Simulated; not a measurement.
# S2OC3H8, r2SCAN: a self-consistent calculation at fixed positions

Program: an electronic-structure code (development build), plane waves with its own PAW datasets. The system is an isolated atom, molecule or cluster in a periodic box.

## Input

Lengths are in Å, energies in eV and positions fractional. Keys for the starting density, mixing and convergence are left out.

```yaml
crystal:
  lattice:
    - [12.262573, 0.0, 0.0]
    - [0.0, 13.476742, 0.0]
    - [0.0, 0.0, 12.537946]
  atoms:
    - { symbol: S, position: [0.563770829, 0.670386545, 0.437229308] }
    - { symbol: O, position: [0.637750125, 0.574211643, 0.462167771] }
    - { symbol: C, position: [0.435343216, 0.626244494, 0.477633352] }
    - { symbol: C, position: [0.448931785, 0.584223239, 0.59577086] }
    - { symbol: S, position: [0.629652151, 0.493121866, 0.354293725] }
    - { symbol: C, position: [0.553089935, 0.403516132, 0.408809852] }
    - { symbol: H, position: [0.418704707, 0.552298993, 0.435935122] }
    - { symbol: H, position: [0.379783735, 0.668901782, 0.46498783] }
    - { symbol: H, position: [0.512525029, 0.538436699, 0.610856407] }
    - { symbol: H, position: [0.459889941, 0.6477173, 0.645706275] }
    - { symbol: H, position: [0.362249875, 0.553219875, 0.626159296] }
    - { symbol: H, position: [0.466414182, 0.398706331, 0.377478953] }
    - { symbol: H, position: [0.542653564, 0.419480796, 0.491204003] }
    - { symbol: H, position: [0.580477938, 0.329613455, 0.398417207] }
kpoints:
  mp_grid: { grid: [1, 1, 1], shift: [0.0, 0.0, 0.0] }
magnetization:
  spin_polarized: false
scf:
  occupations: { method: cold, width: 0.1423 }
  lower_state_search: "off"
hamiltonian:
  pseudopotentials: { kind: paw }
  xc: r2scan
total_charge: -1
basis:
  ecutwfc: 500
```

## Result

- Free energy: -3260.9332 eV per cell, -232.9238 eV per atom (its zero depends on the PAW datasets)
- Energy extrapolated to zero smearing: -3260.9071 eV per cell
- Valence electrons: 39
- k-points at the start of the run: 1
- Spin: not polarised

Electrons near each atom are the smooth valence density's integral over a sphere (radii in Å: S 1.32, O 0.95, C 1.06, H 0.66). The spheres may overlap, only waves up to 11 Å⁻¹ are summed, and the values aren't ionic charges.

| Atom | Electrons |
|---|---|
| S 1 | 6.19 |
| O 2 | 5.86 |
| C 3 | 4.69 |
| C 4 | 4.56 |
| S 5 | 5.99 |
| C 6 | 4.71 |
| H 7 | 0.83 |
| H 8 | 1.15 |
| H 9 | 0.98 |
| H 10 | 0.92 |
| H 11 | 0.76 |
| H 12 | 0.84 |
| H 13 | 0.91 |
| H 14 | 0.92 |

Long-wave Fourier components of the smooth valence density, as its integral over the cell times exp(-iG·r), in electrons:

| h k l | d, Å | Re | Im |
|---|---|---|---|
| 0 1 0 | 13.477 | -29.1 | 10.6 |
| 0 0 1 | 12.538 | -31.2 | -8.51 |
| 1 0 0 | 12.263 | -30.9 | 8.02 |
| 0 1 1 | 9.180 | 22.4 | -3.25 |
| 0 1 -1 | 9.180 | 24.7 | -16.3 |
| 1 1 0 | 9.070 | 23.2 | -15.5 |
| 1 -1 0 | 9.070 | 23.1 | 1.79 |
| 1 0 1 | 8.767 | 32.0 | -0.12 |
| 1 0 -1 | 8.767 | 18.6 | -12.4 |
| 1 1 1 | 7.349 | -23.0 | 9.28 |
| 1 1 -1 | 7.349 | -14.1 | 16.6 |
| 1 -1 1 | 7.349 | -25.8 | -7.93 |
| 1 -1 -1 | 7.349 | -12.0 | 2.58 |
| 0 2 0 | 6.738 | 10.5 | -12.6 |

This state isn't known to be the ground state.
